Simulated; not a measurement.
# Pb2Mn2Rh4SiLiGa, PBE: a self-consistent calculation at fixed positions

Program: an electronic-structure code (development build), plane waves with its own PAW datasets. The cell is a stack of two films. It was generated, and needn't be a real material.

## Input

Lengths are in Å, energies in eV and positions fractional. Keys for the starting density, mixing and convergence are left out.

```yaml
crystal:
  lattice:
    - [4.622606, 0.02055, -0.021842]
    - [2.3291, 3.83482, -0.031867]
    - [-0.057994, -0.064218, 11.798634]
  atoms:
    - { symbol: Pb, position: [0.497668, 0.85661, 0.127814] }
    - { symbol: Pb, position: [0.822526, 0.239606, 0.44516] }
    - { symbol: Mn, position: [0.173721, 0.54606, 0.280972] }
    - { symbol: Mn, position: [0.480728, 0.899538, 0.607525] }
    - { symbol: Rh, position: [0.172445, 0.5547, 0.040277] }
    - { symbol: Rh, position: [0.491424, 0.885928, 0.366324] }
    - { symbol: Rh, position: [0.82216, 0.22158, 0.205023] }
    - { symbol: Rh, position: [0.164052, 0.566126, 0.531914] }
    - { symbol: Si, position: [0.807848, 0.314984, 0.883007] }
    - { symbol: Li, position: [0.138405, 0.669942, 0.743018] }
    - { symbol: Ga, position: [0.492061, 0.00285, 0.810443] }
kpoints:
  mp_grid: { grid: [5, 5, 2], shift: [0.0, 0.0, 0.5] }
magnetization:
  spin_polarized: false
scf:
  occupations: { method: fermi_dirac }
  lower_state_search: "off"
hamiltonian:
  pseudopotentials: { kind: paw }
  xc: pbe
basis:
  ecutwfc: 420
```

## Result

- Free energy: -61840.2715 eV per cell, -5621.8429 eV per atom (its zero depends on the PAW datasets)
- Energy extrapolated to zero smearing: -61839.9175 eV per cell
- Valence electrons: 146
- k-points at the start of the run: 25
- Spin: not polarised

Electrons near each atom are the smooth valence density's integral over a sphere (radii in Å: Pb 1.40, Mn 1.40, Rh 1.40, Si 1.40, Li 1.40, Ga 1.40). The spheres may overlap, only waves up to 11 Å⁻¹ are summed, and the values aren't ionic charges.

| Atom | Electrons |
|---|---|
| Pb 1 | 12.19 |
| Pb 2 | 12.18 |
| Mn 3 | 14.23 |
| Mn 4 | 14.17 |
| Rh 5 | 15.99 |
| Rh 6 | 16.20 |
| Rh 7 | 16.19 |
| Rh 8 | 16.13 |
| Si 9 | 2.86 |
| Li 10 | 2.76 |
| Ga 11 | 11.95 |

Long-wave Fourier components of the smooth valence density, as its integral over the cell times exp(-iG·r), in electrons:

| h k l | d, Å | Re | Im |
|---|---|---|---|
| 0 0 1 | 11.798 | -16.8 | -31.1 |
| 0 0 2 | 5.899 | 0.95 | -7.96 |
| 1 1 0 | 3.972 | -16.5 | 5.92 |
| 1 0 0 | 3.940 | -14.4 | -15.6 |
| 0 0 3 | 3.933 | -10.5 | 0.66 |
| 0 1 0 | 3.824 | 1.31 | 13.6 |
| 1 1 -1 | 3.780 | 1.70 | 20.5 |
| 1 1 1 | 3.749 | 1.46 | -8.70 |
| 1 0 -1 | 3.740 | -0.26 | 10.9 |
| 1 0 1 | 3.735 | 7.83 | -11.3 |
| 0 1 -1 | 3.650 | 0.86 | -15.6 |
| 0 1 1 | 3.626 | -9.52 | 8.38 |
| 1 1 -2 | 3.316 | -0.51 | 10.3 |
| 1 0 -2 | 3.280 | 14.9 | -8.05 |

This state isn't known to be the ground state.
